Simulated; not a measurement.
# Ag3O3B, a composed functional: a self-consistent calculation at fixed positions

Program: an electronic-structure code (development build), plane waves with its own PAW datasets. The cell is a crystal's, with a point defect. It was generated, and needn't be a real material.

## Input

Lengths are in Å, energies in eV and positions fractional. Keys for the starting density, mixing and convergence are left out.

```yaml
crystal:
  lattice:
    - [4.735472, 3.018084, 1.404664]
    - [-4.549612, 2.893485, 0.90566]
    - [-0.014976, -5.885001, 1.087975]
  atoms:
    - { symbol: Ag, position: [0.523305, 0.515295, 0.007724] }
    - { symbol: Ag, position: [0.961611, 0.485088, 0.480619] }
    - { symbol: Ag, position: [0.478944, 0.926294, 0.465933] }
    - { symbol: O, position: [0.975582, 0.96179, 0.952973] }
    - { symbol: O, position: [0.870429, 0.140503, 0.008394] }
    - { symbol: B, position: [0.029014, 0.88582, 0.16251] }
    - { symbol: O, position: [0.164106, 0.040045, 0.911085] }
kpoints:
  mp_grid: { grid: [6, 6, 6], shift: [0.5, 0.5, 0.0] }
magnetization:
  spin_polarized: false
scf:
  occupations: { method: fermi_dirac, width: 0.12 }
  lower_state_search: "off"
hamiltonian:
  pseudopotentials: { kind: paw }
  xc:
    exchange: { pbe: { weight: 1.0, kappa: 0.833, mu: 0.1 } }
    correlation: lda
total_charge: 1
basis:
  ecutwfc: 420
```

## Result

- Free energy: -24489.8810 eV per cell, -3498.5544 eV per atom (its zero depends on the PAW datasets)
- Energy extrapolated to zero smearing: -24489.8392 eV per cell
- Valence electrons: 77
- k-points at the start of the run: 108
- Spin: not polarised

Electrons near each atom are the smooth valence density's integral over a sphere (radii in Å: Ag 1.40, O 0.95, B 1.15). The spheres may overlap, only waves up to 11 Å⁻¹ are summed, and the values aren't ionic charges.

| Atom | Electrons |
|---|---|
| Ag 1 | 17.98 |
| Ag 2 | 18.03 |
| Ag 3 | 18.02 |
| O 4 | 6.57 |
| O 5 | 5.89 |
| B 6 | 3.09 |
| O 7 | 6.19 |

Long-wave Fourier components of the smooth valence density, as its integral over the cell times exp(-iG·r), in electrons:

| h k l | d, Å | Re | Im |
|---|---|---|---|
| 1 0 -1 | 5.025 | -6.18 | -2.00 |
| 0 1 -1 | 4.915 | -3.64 | -9.50 |
| 1 -1 0 | 4.623 | -5.50 | 1.43 |
| 1 0 0 | 3.247 | -2.36 | 3.21 |
| 0 0 1 | 3.146 | 0.24 | -2.84 |
| 0 1 0 | 3.033 | -2.02 | 3.20 |
| 1 1 -2 | 2.946 | -8.38 | -7.94 |
| 2 -1 -1 | 2.759 | -12.7 | 8.02 |
| 1 -1 1 | 2.714 | 41.3 | 3.67 |
| 1 1 -1 | 2.704 | 40.2 | 1.96 |
| 1 -2 1 | 2.704 | -9.75 | -6.50 |
| 2 0 -2 | 2.512 | 30.9 | 2.57 |
| 1 -1 -1 | 2.501 | 35.4 | -6.56 |
| 0 2 -2 | 2.457 | 32.9 | -4.74 |

This state isn't known to be the ground state.
